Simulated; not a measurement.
# SmTa3, r2SCAN: a self-consistent calculation at fixed positions

Program: an electronic-structure code (development build), plane waves with its own PAW datasets. The system is an isolated atom, molecule or cluster in a periodic box.

## Input

Lengths are in Å, energies in eV and positions fractional. Keys for the starting density, mixing and convergence are left out.

```yaml
crystal:
  lattice:
    - [11.048615, 0.0, 0.0]
    - [0.0, 14.170235, 0.0]
    - [0.0, 0.0, 13.82833]
  atoms:
    - { symbol: Sm, position: [0.49431557, 0.529094511, 0.500400559], spin: 5 }
    - { symbol: Ta, position: [0.455604, 0.339184209, 0.435718286] }
    - { symbol: Ta, position: [0.435015612, 0.660815791, 0.347570541] }
    - { symbol: Ta, position: [0.564984388, 0.407567851, 0.652429459] }
kpoints:
  mp_grid: { grid: [1, 1, 1], shift: [0.0, 0.0, 0.0] }
magnetization:
  spin_polarized: true
scf:
  occupations: { method: fermi_dirac }
hamiltonian:
  pseudopotentials: { kind: paw }
  xc: r2scan
basis:
  ecutwfc: 500
```

## Result

- Free energy: -38070.1304 eV per cell, -9517.5326 eV per atom (its zero depends on the PAW datasets)
- Energy extrapolated to zero smearing: -38070.0611 eV per cell
- Valence electrons: 55
- k-points at the start of the run: 1
- Spin: collinear
- Total spin moment of the cell: about 9.3 μB

Electrons near each atom are the smooth valence density's integral over a sphere (radii in Å: Sm 1.40, Ta 1.40). The spheres may overlap, only waves up to 11 Å⁻¹ are summed, and the values aren't ionic charges. The spin moments are the program's own, from other spheres that don't overlap.

| Atom | Electrons | Spin moment, μB |
|---|---|---|
| Sm 1 | 13.93 | 5.71 |
| Ta 2 | 10.90 | 2.08 |
| Ta 3 | 10.92 | -2.20 |
| Ta 4 | 10.90 | 2.06 |

Long-wave Fourier components of the smooth valence density, as its integral over the cell times exp(-iG·r), in electrons:

| h k l | d, Å | Re | Im |
|---|---|---|---|
| 0 1 0 | 14.170 | -39.0 | -4.12 |
| 0 0 1 | 13.828 | -41.2 | -4.93 |
| 1 0 0 | 11.049 | -49.3 | -3.92 |
| 0 1 1 | 9.897 | 39.8 | 4.21 |
| 0 1 -1 | 9.897 | 20.2 | 5.11 |
| 1 1 0 | 8.713 | 39.1 | 4.59 |
| 1 -1 0 | 8.713 | 31.4 | -2.90 |
| 1 0 1 | 8.632 | 28.5 | 7.96 |
| 1 0 -1 | 8.632 | 46.3 | -0.93 |
| 1 1 1 | 7.372 | -31.3 | -5.25 |
| 1 1 -1 | 7.372 | -26.2 | -5.63 |
| 1 -1 1 | 7.372 | -12.1 | 3.31 |
| 1 -1 -1 | 7.372 | -40.2 | 2.53 |
| 0 2 0 | 7.085 | 7.87 | 5.52 |

A later search on this cell and these settings reached a state 33 meV per atom lower, so the state above isn't the ground state.
